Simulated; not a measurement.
# Y4Ag4, PBE: a self-consistent calculation at fixed positions

Program: an electronic-structure code (development build), plane waves with its own PAW datasets. The cell is a crystal's, with a point defect. It was generated, and needn't be a real material.

## Input

Lengths are in Å, energies in eV and positions fractional. Keys for the starting density, mixing and convergence are left out.

```yaml
crystal:
  lattice:
    - [7.339078, 3.604044, 0.038913]
    - [-0.036773, 7.281634, 0.066593]
    - [0.002808, 0.033296, 3.632441]
  atoms:
    - { symbol: "Y", position: [0.989495, 0.011288, 0.018525] }
    - { symbol: Ag, position: [0.002337, 0.499171, 0.006968] }
    - { symbol: Ag, position: [0.501593, 0.266482, 0.992501] }
    - { symbol: Ag, position: [0.505, 0.742585, 0.986121] }
    - { symbol: "Y", position: [0.256822, 0.118516, 0.507662] }
    - { symbol: "Y", position: [0.24119, 0.645711, 0.481443] }
    - { symbol: "Y", position: [0.750551, 0.38288, 0.478631] }
    - { symbol: Ag, position: [0.770974, 0.871181, 0.501968] }
kpoints:
  mp_grid: { grid: [3, 3, 5], shift: [0.5, 0.5, 0.0] }
magnetization:
  spin_polarized: false
scf:
  occupations: { method: fermi_dirac, width: 0.0954 }
  lower_state_search: "off"
hamiltonian:
  pseudopotentials: { kind: paw }
  xc: pbe
basis:
  ecutwfc: 420
```

## Result

- Free energy: -45757.5031 eV per cell, -5719.6879 eV per atom (its zero depends on the PAW datasets)
- Energy extrapolated to zero smearing: -45757.4015 eV per cell
- Valence electrons: 120
- k-points at the start of the run: 23
- Spin: not polarised

Electrons near each atom are the smooth valence density's integral over a sphere (radii in Å: Y 1.40, Ag 1.40). The spheres may overlap, only waves up to 11 Å⁻¹ are summed, and the values aren't ionic charges.

| Atom | Electrons |
|---|---|
| Y 1 | 9.09 |
| Ag 2 | 18.04 |
| Ag 3 | 18.02 |
| Ag 4 | 18.05 |
| Y 5 | 8.87 |
| Y 6 | 8.89 |
| Y 7 | 8.90 |
| Ag 8 | 17.95 |

Long-wave Fourier components of the smooth valence density, as the integral over the cell of the density times exp(-iG·r), in electrons:

| h k l | d, Å | Re | Im |
|---|---|---|---|
| 1 0 0 | 7.357 | -5.65 | 9.15 |
| 0 1 0 | 6.552 | -4.40 | 6.81 |
| 1 1 0 | 6.499 | -10.2 | 6.23 |
| 1 -1 0 | 4.087 | 0.74 | 3.62 |
| 2 1 0 | 4.049 | -17.2 | -2.25 |
| 2 0 0 | 3.679 | 16.4 | 2.84 |
| 1 2 0 | 3.640 | 15.7 | 0.17 |
| 0 0 1 | 3.632 | 15.9 | -0.55 |
| 0 2 0 | 3.276 | -8.48 | 8.77 |
| 1 0 1 | 3.259 | -9.36 | -9.93 |
| 1 0 -1 | 3.255 | -9.74 | -3.79 |
| 2 2 0 | 3.250 | -9.91 | -5.21 |
| 0 1 1 | 3.198 | -16.0 | -5.86 |
| 1 1 1 | 3.194 | -1.18 | -7.04 |

This state isn't known to be the ground state.
